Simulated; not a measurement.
# Bi2GeNd, PBE: a self-consistent calculation at fixed positions

Program: an electronic-structure code (development build), plane waves with its own PAW datasets. The cell is a known structure type with other elements put in, then strained and with its atoms displaced. It was generated, and needn't be a real material.

## Input

Lengths are in Å, energies in eV and positions fractional. Keys for the starting density, mixing and convergence are left out.

```yaml
crystal:
  lattice:
    - [-0.041441, 3.771187, 3.766207]
    - [3.779817, -0.058264, 3.78303]
    - [3.747714, 3.755908, -0.026162]
  atoms:
    - { symbol: Bi, position: [0.302816, 0.173411, 0.254726] }
    - { symbol: Bi, position: [0.559262, 0.486311, 0.503244] }
    - { symbol: Ge, position: [0.99486, 0.017232, 0.96196] }
    - { symbol: Nd, position: [0.761171, 0.762729, 0.748242] }
kpoints:
  mp_grid: { grid: [4, 4, 4], shift: [0.0, 0.0, 0.5] }
magnetization:
  spin_polarized: false
scf:
  occupations: { method: fermi_dirac }
  lower_state_search: "off"
hamiltonian:
  pseudopotentials: { kind: paw }
  xc: pbe
basis:
  ecutwfc: 420
```

## Result

- Free energy: -36417.9825 eV per cell, -9104.4956 eV per atom (its zero depends on the PAW datasets)
- Energy extrapolated to zero smearing: -36417.6740 eV per cell
- Valence electrons: 58
- k-points at the start of the run: 32
- Spin: not polarised

Electrons near each atom are the smooth valence density's integral over a sphere (radii in Å: Bi 1.40, Ge 1.40, Nd 1.40). The spheres may overlap, only waves up to 11 Å⁻¹ are summed, and the values aren't ionic charges.

| Atom | Electrons |
|---|---|
| Bi 1 | 12.83 |
| Bi 2 | 12.97 |
| Ge 3 | 12.73 |
| Nd 4 | 11.58 |

Long-wave Fourier components of the smooth valence density, as its integral over the cell times exp(-iG·r), in electrons:

| h k l | d, Å | Re | Im |
|---|---|---|---|
| 0 1 0 | 4.415 | 6.43 | -2.35 |
| 1 0 0 | 4.389 | -1.44 | 3.54 |
| 0 0 1 | 4.366 | -0.02 | 1.60 |
| 1 1 1 | 4.326 | -1.49 | 6.51 |
| 1 0 1 | 3.792 | 2.07 | 3.10 |
| 1 1 0 | 3.788 | 2.34 | -3.79 |
| 0 1 1 | 3.784 | 3.46 | -1.57 |
| 1 -1 0 | 2.705 | 25.8 | -6.82 |
| 0 1 -1 | 2.695 | 27.1 | 0.53 |
| 1 0 -1 | 2.680 | 27.6 | -6.74 |
| 1 2 1 | 2.673 | 26.6 | 1.64 |
| 2 1 1 | 2.665 | 26.2 | -5.15 |
| 1 1 2 | 2.653 | 26.9 | 1.22 |
| 1 -1 1 | 2.305 | -1.68 | 6.27 |

This state isn't known to be the ground state.
